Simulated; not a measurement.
# Eu2Pt3Be, PBE: a self-consistent calculation at fixed positions

Program: an electronic-structure code (development build), plane waves with its own PAW datasets. The cell is a crystal's, with a point defect. It was generated, and needn't be a real material.

## Input

Lengths are in Å, energies in eV and positions fractional. Keys for the starting density, mixing and convergence are left out.

```yaml
crystal:
  lattice:
    - [0.000139, 3.796684, 3.78553]
    - [3.787998, 0.00408, 3.781589]
    - [3.80164, 3.806384, -0.009562]
  atoms:
    - { symbol: Eu, position: [0.99012, 0.041682, 0.986807] }
    - { symbol: Eu, position: [0.247231, 0.199164, 0.264582] }
    - { symbol: Pt, position: [0.715439, 0.553497, 0.653472] }
    - { symbol: Pt, position: [0.065904, 0.629855, 0.675629] }
    - { symbol: Pt, position: [0.631492, 0.619583, 0.09127] }
    - { symbol: Be, position: [0.619486, 0.155312, 0.615006] }
kpoints:
  mp_grid: { grid: [4, 4, 4], shift: [0.0, 0.5, 0.5] }
magnetization:
  spin_polarized: false
scf:
  occupations: { method: fermi_dirac }
  lower_state_search: "off"
hamiltonian:
  pseudopotentials: { kind: paw }
  xc: pbe
basis:
  ecutwfc: 420
```

## Result

- Free energy: -55182.0959 eV per cell, -9197.0160 eV per atom (its zero depends on the PAW datasets)
- Energy extrapolated to zero smearing: -55181.3308 eV per cell
- Valence electrons: 90
- k-points at the start of the run: 32
- Spin: not polarised

Electrons near each atom are the smooth valence density's integral over a sphere (radii in Å: Eu 1.40, Pt 1.40, Be 1.31). The spheres may overlap, only waves up to 11 Å⁻¹ are summed, and the values aren't ionic charges.

| Atom | Electrons |
|---|---|
| Eu 1 | 15.03 |
| Eu 2 | 14.89 |
| Pt 3 | 17.63 |
| Pt 4 | 17.62 |
| Pt 5 | 17.41 |
| Be 6 | 1.72 |

Long-wave Fourier components of the smooth valence density, as its integral over the cell times exp(-iG·r), in electrons:

| h k l | d, Å | Re | Im |
|---|---|---|---|
| 0 0 1 | 4.394 | 8.04 | 5.73 |
| 1 1 1 | 4.379 | 3.52 | -5.30 |
| 1 0 0 | 4.379 | 12.3 | 7.35 |
| 0 1 0 | 4.373 | -16.4 | 8.23 |
| 1 0 1 | 3.800 | -11.7 | 17.9 |
| 0 1 1 | 3.795 | -3.84 | -15.9 |
| 1 1 0 | 3.788 | -5.31 | -18.9 |
| 1 1 2 | 2.690 | 9.26 | -1.28 |
| 1 0 -1 | 2.686 | 9.60 | -6.69 |
| 0 1 -1 | 2.685 | 23.2 | 10.8 |
| 2 1 1 | 2.681 | 11.6 | 7.00 |
| 1 -1 0 | 2.680 | 21.7 | -12.6 |
| 1 2 1 | 2.676 | 24.3 | 2.24 |
| 1 0 2 | 2.294 | 12.4 | 11.0 |

This state isn't known to be the ground state.
